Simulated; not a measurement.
# Ga4Cl4Te4, PBE: a self-consistent calculation at fixed positions

Program: an electronic-structure code (development build), plane waves with its own PAW datasets. The cell is a slab in vacuum. It was generated, and needn't be a real material.

## Input

Lengths are in Å, energies in eV and positions fractional. Keys for the starting density, mixing and convergence are left out.

```yaml
crystal:
  lattice:
    - [5.845417, 0.0, 0.0]
    - [-0.030869, 14.522721, 0.0]
    - [0.0, 0.0, 16.384632]
  atoms:
    - { symbol: Ga, position: [0.030265, 0.311223, 0.062106] }
    - { symbol: Ga, position: [0.966475, 0.695009, 0.059186] }
    - { symbol: Ga, position: [0.509817, 0.179738, 0.190372] }
    - { symbol: Ga, position: [0.479799, 0.815201, 0.191317] }
    - { symbol: Cl, position: [0.262658, 0.433085, 0.0596] }
    - { symbol: Cl, position: [0.724246, 0.565271, 0.059166] }
    - { symbol: Cl, position: [0.737741, 0.067425, 0.178515] }
    - { symbol: Cl, position: [0.225839, 0.927893, 0.186606] }
    - { symbol: Te, position: [0.266432, 0.160905, 0.071569] }
    - { symbol: Te, position: [0.727261, 0.848425, 0.062844] }
    - { symbol: Te, position: [0.716412, 0.343735, 0.17986] }
    - { symbol: Te, position: [0.259807, 0.66538, 0.188451] }
kpoints:
  mp_grid: { grid: [3, 2, 1], shift: [0.0, 0.5, 0.0] }
magnetization:
  spin_polarized: false
scf:
  occupations: { method: fermi_dirac }
  lower_state_search: "off"
hamiltonian:
  pseudopotentials: { kind: paw }
  xc: pbe
basis:
  ecutwfc: 420
```

## Result

- Free energy: -47373.0314 eV per cell, -3947.7526 eV per atom (its zero depends on the PAW datasets)
- Energy extrapolated to zero smearing: -47372.9940 eV per cell
- Valence electrons: 144
- k-points at the start of the run: 3
- Spin: not polarised

Electrons near each atom are the smooth valence density's integral over a sphere (radii in Å: Ga 1.40, Cl 1.28, Te 1.40). The spheres may overlap, only waves up to 11 Å⁻¹ are summed, and the values aren't ionic charges.

| Atom | Electrons |
|---|---|
| Ga 1 | 11.91 |
| Ga 2 | 11.75 |
| Ga 3 | 12.18 |
| Ga 4 | 12.01 |
| Cl 5 | 6.17 |
| Cl 6 | 6.13 |
| Cl 7 | 6.24 |
| Cl 8 | 6.19 |
| Te 9 | 14.16 |
| Te 10 | 14.08 |
| Te 11 | 14.03 |
| Te 12 | 14.06 |

Long-wave Fourier components of the smooth valence density, as its integral over the cell times exp(-iG·r), in electrons:

| h k l | d, Å | Re | Im |
|---|---|---|---|
| 0 0 1 | 16.385 | 92.5 | -92.3 |
| 0 1 0 | 14.523 | 1.98 | 0.43 |
| 0 1 1 | 10.868 | -1.93 | -5.42 |
| 0 1 -1 | 10.868 | -2.13 | 4.42 |
| 0 0 2 | 8.192 | 0.25 | -95.2 |
| 0 2 0 | 7.261 | -40.2 | 1.89 |
| 0 1 2 | 7.135 | -10.4 | -2.89 |
| 0 1 -2 | 7.135 | -6.28 | 1.41 |
| 0 2 1 | 6.639 | -25.2 | 28.5 |
| 0 2 -1 | 6.639 | -25.8 | -24.4 |
| 1 0 0 | 5.845 | -8.33 | -0.89 |
| 1 0 1 | 5.505 | 4.44 | 18.1 |
| 1 0 -1 | 5.505 | 8.44 | -16.2 |
| 0 0 3 | 5.462 | -34.2 | -34.4 |

This state isn't known to be the ground state.
